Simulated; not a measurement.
# Al2C2Mg, PBE: a self-consistent calculation at fixed positions

Program: an electronic-structure code (development build), plane waves with its own PAW datasets. The cell is strained, with displaced atoms. It was generated, and needn't be a real material.

## Input

Lengths are in Å, energies in eV and positions fractional. Keys for the starting density, mixing and convergence are left out.

```yaml
crystal:
  lattice:
    - [3.292621, 0.031194, 0.007227]
    - [-1.619295, 2.92282, -0.061749]
    - [0.012449, -0.115632, 5.866686]
  atoms:
    - { symbol: Al, position: [0.297119, 0.652776, 0.368315] }
    - { symbol: Al, position: [0.684016, 0.333325, 0.623635] }
    - { symbol: C, position: [0.352726, 0.693641, 0.746562] }
    - { symbol: C, position: [0.668835, 0.357633, 0.270206] }
    - { symbol: Mg, position: [0.997303, 0.018317, 0.000174] }
kpoints:
  mp_grid: { grid: [6, 6, 3], shift: [0.0, 0.5, 0.5] }
magnetization:
  spin_polarized: false
scf:
  occupations: { method: fermi_dirac, width: 0.013 }
  lower_state_search: "off"
hamiltonian:
  pseudopotentials: { kind: paw }
  xc: pbe
basis:
  ecutwfc: 420
```

## Result

- Free energy: -3500.3014 eV per cell, -700.0603 eV per atom (its zero depends on the PAW datasets)
- Energy extrapolated to zero smearing: -3500.3014 eV per cell
- Valence electrons: 24
- k-points at the start of the run: 54
- Spin: not polarised

Electrons near each atom are the smooth valence density's integral over a sphere (radii in Å: Al 1.40, C 1.06, Mg 1.40). The spheres may overlap, only waves up to 11 Å⁻¹ are summed, and the values aren't ionic charges.

| Atom | Electrons |
|---|---|
| Al 1 | 3.16 |
| Al 2 | 3.06 |
| C 3 | 3.88 |
| C 4 | 3.98 |
| Mg 5 | 9.09 |

Long-wave Fourier components of the smooth valence density, as its integral over the cell times exp(-iG·r), in electrons:

| h k l | d, Å | Re | Im |
|---|---|---|---|
| 0 0 1 | 5.863 | 5.60 | -0.03 |
| 0 1 0 | 2.936 | 4.04 | -0.44 |
| 0 0 2 | 2.932 | 2.13 | 0.51 |
| 1 0 0 | 2.895 | 4.04 | 0.32 |
| 1 -1 0 | 2.849 | 4.19 | 0.67 |
| 0 1 -1 | 2.668 | 10.5 | -1.24 |
| 1 0 -1 | 2.612 | 3.76 | 0.18 |
| 1 -1 1 | 2.586 | 3.53 | 0.76 |
| 0 1 1 | 2.585 | 3.69 | 0.02 |
| 1 0 1 | 2.580 | 10.1 | -0.36 |
| 1 -1 -1 | 2.539 | 10.1 | 1.41 |
| 0 1 -2 | 2.117 | 6.79 | -0.67 |
| 1 0 -2 | 2.076 | 7.76 | 0.16 |
| 1 -1 2 | 2.067 | 7.44 | 0.76 |

This state isn't known to be the ground state.
